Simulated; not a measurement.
# CaAuBi, PBE: a self-consistent calculation at fixed positions

Program: an electronic-structure code (development build), plane waves with its own PAW datasets. The cell is a slab in vacuum. It was generated, and needn't be a real material.

## Input

Lengths are in Å, energies in eV and positions fractional. Keys for the starting density, mixing and convergence are left out.

```yaml
crystal:
  lattice:
    - [4.895242, 0.0, 0.0]
    - [2.41124, -4.224852, 0.0]
    - [0.0, 0.0, 11.742158]
  atoms:
    - { symbol: Ca, position: [0.077462, 0.097146, 0.083623] }
    - { symbol: Au, position: [0.420776, 0.43546, 0.171604] }
    - { symbol: Bi, position: [0.748047, 0.762507, 0.252288] }
kpoints:
  mp_grid: { grid: [4, 4, 1], shift: [0.0, 0.0, 0.0] }
magnetization:
  spin_polarized: false
scf:
  occupations: { method: fermi_dirac }
  lower_state_search: "off"
hamiltonian:
  pseudopotentials: { kind: paw }
  xc: pbe
basis:
  ecutwfc: 420
```

## Result

- Free energy: -27363.4119 eV per cell, -9121.1373 eV per atom (its zero depends on the PAW datasets)
- Energy extrapolated to zero smearing: -27363.3801 eV per cell
- Valence electrons: 44
- k-points at the start of the run: 10
- Spin: not polarised

Electrons near each atom are the smooth valence density's integral over a sphere (radii in Å: Ca 1.40, Au 1.40, Bi 1.40). The spheres may overlap, only waves up to 11 Å⁻¹ are summed, and the values aren't ionic charges.

| Atom | Electrons |
|---|---|
| Ca 1 | 8.40 |
| Au 2 | 17.82 |
| Bi 3 | 12.80 |

Long-wave Fourier components of the smooth valence density, as the integral over the cell of the density times exp(-iG·r), in electrons:

| h k l | d, Å | Re | Im |
|---|---|---|---|
| 0 0 1 | 11.742 | 16.6 | -35.4 |
| 0 0 2 | 5.871 | -17.6 | -20.9 |
| 1 0 0 | 4.252 | -7.02 | 0.28 |
| 0 1 0 | 4.225 | -7.08 | 0.73 |
| 1 1 0 | 4.220 | 1.78 | 6.14 |
| 1 0 1 | 3.998 | 1.66 | 2.09 |
| 1 0 -1 | 3.998 | -3.38 | -14.2 |
| 0 1 1 | 3.975 | 1.64 | 1.85 |
| 0 1 -1 | 3.975 | -4.67 | -14.1 |
| 1 1 1 | 3.971 | 14.4 | 0.92 |
| 1 1 -1 | 3.971 | -0.54 | -0.55 |
| 0 0 3 | 3.914 | -13.9 | 4.25 |
| 1 0 2 | 3.443 | 1.10 | -2.22 |
| 1 0 -2 | 3.443 | 17.0 | -11.8 |

This state isn't known to be the ground state.
